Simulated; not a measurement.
# Nd2Mg4, PBE: a self-consistent calculation at fixed positions

Program: an electronic-structure code (development build), plane waves with its own PAW datasets. The cell is a known structure type with other elements put in, then strained and with its atoms displaced. It was generated, and needn't be a real material.

## Input

Lengths are in Å, energies in eV and positions fractional. Keys for the starting density, mixing and convergence are left out.

```yaml
crystal:
  lattice:
    - [0.051691, 4.417557, 4.306823]
    - [4.412814, -0.002517, 4.361031]
    - [4.388909, 4.44786, 0.021388]
  atoms:
    - { symbol: Nd, position: [0.997544, 0.978291, 0.023028] }
    - { symbol: Nd, position: [0.304512, 0.224886, 0.228919] }
    - { symbol: Mg, position: [0.586337, 0.576028, 0.633103] }
    - { symbol: Mg, position: [0.160325, 0.587606, 0.593042] }
    - { symbol: Mg, position: [0.680627, 0.590008, 0.117698] }
    - { symbol: Mg, position: [0.662907, 0.051406, 0.625753] }
kpoints:
  mp_grid: { grid: [4, 4, 4], shift: [0.0, 0.5, 0.5] }
magnetization:
  spin_polarized: false
scf:
  occupations: { method: fermi_dirac }
  lower_state_search: "off"
hamiltonian:
  pseudopotentials: { kind: paw }
  xc: pbe
basis:
  ecutwfc: 420
```

## Result

- Free energy: -22353.9149 eV per cell, -3725.6525 eV per atom (its zero depends on the PAW datasets)
- Energy extrapolated to zero smearing: -22353.2310 eV per cell
- Valence electrons: 68
- k-points at the start of the run: 32
- Spin: not polarised

Electrons near each atom are the smooth valence density's integral over a sphere (radii in Å: Nd 1.40, Mg 1.40). The spheres may overlap, only waves up to 11 Å⁻¹ are summed, and the values aren't ionic charges.

| Atom | Electrons |
|---|---|
| Nd 1 | 11.48 |
| Nd 2 | 11.49 |
| Mg 3 | 8.93 |
| Mg 4 | 8.93 |
| Mg 5 | 8.92 |
| Mg 6 | 8.91 |

Long-wave Fourier components of the smooth valence density, as its integral over the cell times exp(-iG·r), in electrons:

| h k l | d, Å | Re | Im |
|---|---|---|---|
| 0 1 0 | 5.085 | -2.23 | 1.54 |
| 1 1 1 | 5.081 | -2.56 | -1.41 |
| 0 0 1 | 5.047 | -1.06 | -0.28 |
| 1 0 0 | 5.001 | -4.09 | 2.83 |
| 1 0 1 | 4.434 | 2.38 | 0.78 |
| 0 1 1 | 4.375 | 0.15 | -2.91 |
| 1 1 0 | 4.323 | 1.36 | 4.25 |
| 1 1 2 | 3.124 | 13.5 | 1.21 |
| 0 1 -1 | 3.107 | 13.7 | 0.34 |
| 1 -1 0 | 3.104 | 13.9 | -0.58 |
| 1 2 1 | 3.102 | 16.4 | -3.96 |
| 2 1 1 | 3.083 | 14.1 | -10.4 |
| 1 0 -1 | 3.048 | 13.1 | 4.13 |
| 1 0 2 | 2.670 | 17.6 | 10.8 |

This state isn't known to be the ground state.
